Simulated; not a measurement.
# Fe4Dy, a composed functional: a self-consistent calculation at fixed positions

Program: an electronic-structure code (development build), plane waves with its own PAW datasets. The cell is a crystal's, with a point defect. It was generated, and needn't be a real material.

## Input

Lengths are in Å, energies in eV and positions fractional. Keys for the starting density, mixing and convergence are left out.

```yaml
crystal:
  lattice:
    - [2.496041, 4.192842, -0.025789]
    - [-2.406661, 4.141238, -0.012425]
    - [-0.011182, -0.018461, 4.0645]
  atoms:
    - { symbol: Fe, position: [0.33652, 0.330677, 0.005176] }
    - { symbol: Fe, position: [0.499646, 0.499397, 0.509003] }
    - { symbol: Fe, position: [0.523867, 0.986817, 0.510076] }
    - { symbol: Fe, position: [0.007847, 0.494692, 0.505673] }
    - { symbol: Dy, position: [0.978058, 0.01573, 0.006587] }
kpoints:
  mp_grid: { grid: [4, 4, 5], shift: [0.0, 0.0, 0.5] }
magnetization:
  spin_polarized: false
scf:
  occupations: { method: fermi_dirac }
hamiltonian:
  pseudopotentials: { kind: paw }
  xc: { exchange: r2scan, correlation: pbe }
basis:
  ecutwfc: 500
```

## Result

- Free energy: -28547.4407 eV per cell, -5709.4881 eV per atom (its zero depends on the PAW datasets)
- Energy extrapolated to zero smearing: -28547.1877 eV per cell
- Valence electrons: 84
- k-points at the start of the run: 42
- Spin: not polarised

Electrons near each atom are the smooth valence density's integral over a sphere (radii in Å: Fe 1.40, Dy 1.40). The spheres may overlap, only waves up to 11 Å⁻¹ are summed, and the values aren't ionic charges.

| Atom | Electrons |
|---|---|
| Fe 1 | 15.93 |
| Fe 2 | 15.83 |
| Fe 3 | 15.81 |
| Fe 4 | 15.81 |
| Dy 5 | 17.82 |

Long-wave Fourier components of the smooth valence density, as its integral over the cell times exp(-iG·r), in electrons:

| h k l | d, Å | Re | Im |
|---|---|---|---|
| 1 0 0 | 4.265 | -4.95 | -8.03 |
| 0 1 0 | 4.186 | -4.63 | -12.6 |
| 1 1 0 | 4.166 | -4.66 | 13.3 |
| 0 0 1 | 4.064 | -11.2 | 1.00 |
| 1 0 -1 | 2.956 | 17.9 | -7.82 |
| 1 0 1 | 2.929 | 17.1 | -10.3 |
| 1 1 -1 | 2.922 | 17.6 | 10.0 |
| 0 1 1 | 2.916 | 17.6 | -12.2 |
| 0 1 -1 | 2.916 | 18.4 | -10.9 |
| 1 1 1 | 2.896 | 18.0 | 8.34 |
| 1 -1 0 | 2.451 | 10.6 | 5.25 |
| 2 1 0 | 2.439 | 10.2 | 0.06 |
| 1 2 0 | 2.395 | 10.4 | -0.60 |
| 2 0 0 | 2.132 | 31.0 | 6.83 |

This state isn't known to be the ground state.
